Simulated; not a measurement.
# Ta6N10, a composed functional: a self-consistent calculation at fixed positions

Program: an electronic-structure code (development build), plane waves with its own PAW datasets. The cell matches entry 1005006 of the Crystallography Open Database, at 1.046 times its volume per atom.

## Input

Lengths are in Å, energies in eV and positions fractional. Keys for the starting density, mixing and convergence are left out.

```yaml
crystal:
  lattice:
    - [1.97260613, 5.1834335, 0.0]
    - [1.97260613, -5.1834335, 0.0]
    - [0.0, 0.0, -10.41823536]
  atoms:
    - { symbol: Ta, position: [0.1971, 0.8029, 0.75] }
    - { symbol: Ta, position: [0.8029, 0.1971, 0.25] }
    - { symbol: Ta, position: [0.13455, 0.86545, 0.44094] }
    - { symbol: Ta, position: [0.86545, 0.13455, 0.94094] }
    - { symbol: Ta, position: [0.86545, 0.13455, 0.55906] }
    - { symbol: Ta, position: [0.13455, 0.86545, 0.05906] }
    - { symbol: "N", position: [0.76322, 0.23678, 0.75] }
    - { symbol: "N", position: [0.23678, 0.76322, 0.25] }
    - { symbol: "N", position: [0.04701, 0.95299, 0.88051] }
    - { symbol: "N", position: [0.95299, 0.04701, 0.38051] }
    - { symbol: "N", position: [0.95299, 0.04701, 0.11949] }
    - { symbol: "N", position: [0.04701, 0.95299, 0.61949] }
    - { symbol: "N", position: [0.30862, 0.69138, 0.92622] }
    - { symbol: "N", position: [0.69138, 0.30862, 0.42622] }
    - { symbol: "N", position: [0.69138, 0.30862, 0.07378] }
    - { symbol: "N", position: [0.30862, 0.69138, 0.57378] }
kpoints:
  mp_grid: { grid: [5, 5, 2], shift: [0.0, 0.0, 0.5] }
magnetization:
  spin_polarized: false
scf:
  occupations: { method: fermi_dirac }
  lower_state_search: "off"
hamiltonian:
  pseudopotentials: { kind: paw }
  xc: { exchange: { rpbe: 0.44, slater: 0.56 }, correlation: pbe }
basis:
  ecutwfc: 420
```

## Result

- Free energy: -62273.1240 eV per cell, -3892.0702 eV per atom (its zero depends on the PAW datasets)
- Energy extrapolated to zero smearing: -62273.1237 eV per cell
- Valence electrons: 128
- k-points at the start of the run: 9
- Spin: not polarised

Electrons near each atom are the smooth valence density's integral over a sphere (radii in Å: Ta 1.40, N 1.02). The spheres may overlap, only waves up to 11 Å⁻¹ are summed, and the values aren't ionic charges.

| Atom | Electrons |
|---|---|
| Ta 1 | 11.54 |
| Ta 2 | 11.54 |
| Ta 3 | 11.60 |
| Ta 4 | 11.60 |
| Ta 5 | 11.60 |
| Ta 6 | 11.60 |
| N 7 | 4.97 |
| N 8 | 4.97 |
| N 9 | 5.00 |
| N 10 | 5.00 |
| N 11 | 5.00 |
| N 12 | 5.00 |
| N 13 | 5.03 |
| N 14 | 5.03 |
| N 15 | 5.03 |
| N 16 | 5.03 |

Long-wave Fourier components of the smooth valence density, as its integral over the cell times exp(-iG·r), in electrons:

| h k l | d, Å | Re | Im |
|---|---|---|---|
| 0 0 2 | 5.209 | 12.5 | 0.00 |
| 1 -1 0 | 5.183 | -27.3 | 0.00 |
| 1 -1 1 | 4.641 | -1.94 | 0.00 |
| 1 -1 -1 | 4.641 | 1.94 | 0.00 |
| 1 0 0 | 3.687 | 36.1 | 0.00 |
| 0 1 0 | 3.687 | 36.1 | 0.00 |
| 1 -1 2 | 3.674 | 11.2 | 0.00 |
| 1 -1 -2 | 3.674 | 11.2 | 0.00 |
| 1 0 1 | 3.476 | 7.82 | 0.00 |
| 1 0 -1 | 3.476 | -7.82 | 0.00 |
| 0 1 1 | 3.476 | -7.82 | 0.00 |
| 0 1 -1 | 3.476 | 7.82 | 0.00 |
| 0 1 2 | 3.010 | 5.82 | 0.00 |
| 0 1 -2 | 3.010 | 5.82 | 0.00 |

This state isn't known to be the ground state.
